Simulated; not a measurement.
# Ho3Pt7Si2, a composed functional: a self-consistent calculation at fixed positions

Program: an electronic-structure code (development build), plane waves with its own PAW datasets. The cell is a known structure type with other elements put in, then strained and with its atoms displaced. It was generated, and needn't be a real material.

## Input

Lengths are in Å, energies in eV and positions fractional. Keys for the starting density, mixing and convergence are left out.

```yaml
crystal:
  lattice:
    - [5.594304, 0.090767, -0.056249]
    - [-2.718545, 4.83459, -0.040806]
    - [-2.848332, 1.471771, 7.58326]
  atoms:
    - { symbol: Ho, position: [0.173759, 0.850817, 0.418375] }
    - { symbol: Ho, position: [0.881625, 0.134205, 0.573189] }
    - { symbol: Ho, position: [0.995127, 0.021568, 0.977843] }
    - { symbol: Pt, position: [0.537392, 0.433812, 0.201409] }
    - { symbol: Pt, position: [0.5765, 0.89738, 0.201138] }
    - { symbol: Pt, position: [0.08392, 0.441075, 0.195108] }
    - { symbol: Pt, position: [0.483304, 0.608203, 0.820386] }
    - { symbol: Pt, position: [0.920613, 0.537488, 0.81779] }
    - { symbol: Pt, position: [0.448196, 0.065326, 0.771019] }
    - { symbol: Pt, position: [0.47841, 0.494765, 0.482608] }
    - { symbol: Si, position: [0.353565, 0.640803, 0.006697] }
    - { symbol: Si, position: [0.687064, 0.37873, 0.99791] }
kpoints:
  mp_grid: { grid: [4, 4, 3], shift: [0.5, 0.0, 0.5] }
magnetization:
  spin_polarized: false
scf:
  occupations: { method: fermi_dirac, width: 0.1194 }
  lower_state_search: "off"
hamiltonian:
  pseudopotentials: { kind: paw }
  xc:
    exchange: { pbe: { weight: 1.0, kappa: 1.1, mu: 0.1522 } }
    correlation: lda
basis:
  ecutwfc: 420
```

## Result

- Free energy: -122790.7939 eV per cell, -10232.5662 eV per atom (its zero depends on the PAW datasets)
- Energy extrapolated to zero smearing: -122789.4770 eV per cell
- Valence electrons: 197
- k-points at the start of the run: 24
- Spin: not polarised

Electrons near each atom are the smooth valence density's integral over a sphere (radii in Å: Ho 1.40, Pt 1.40, Si 1.40). The spheres may overlap, only waves up to 11 Å⁻¹ are summed, and the values aren't ionic charges.

| Atom | Electrons |
|---|---|
| Ho 1 | 18.97 |
| Ho 2 | 18.97 |
| Ho 3 | 19.12 |
| Pt 4 | 17.83 |
| Pt 5 | 17.44 |
| Pt 6 | 17.58 |
| Pt 7 | 17.86 |
| Pt 8 | 17.56 |
| Pt 9 | 17.23 |
| Pt 10 | 17.13 |
| Si 11 | 6.86 |
| Si 12 | 5.88 |

Long-wave Fourier components of the smooth valence density, as its integral over the cell times exp(-iG·r), in electrons:

| h k l | d, Å | Re | Im |
|---|---|---|---|
| 0 0 1 | 7.575 | 6.82 | -0.80 |
| 0 1 0 | 4.796 | -6.78 | 2.79 |
| 1 0 0 | 4.777 | -9.30 | -1.18 |
| 1 -1 -1 | 4.685 | -4.06 | 7.08 |
| 1 0 -1 | 4.567 | 14.6 | 3.28 |
| 0 1 1 | 4.436 | 0.12 | 9.77 |
| 1 -1 0 | 4.405 | 6.96 | 12.3 |
| 0 0 2 | 3.787 | -11.7 | 7.92 |
| 0 1 -1 | 3.753 | -8.76 | -6.45 |
| 1 -1 -2 | 3.665 | 0.92 | 2.26 |
| 1 0 1 | 3.662 | -5.54 | 11.0 |
| 1 0 -2 | 3.392 | 15.2 | -3.91 |
| 1 -1 1 | 3.291 | 11.6 | 0.49 |
| 0 1 2 | 3.279 | -2.81 | -7.25 |

This state isn't known to be the ground state.
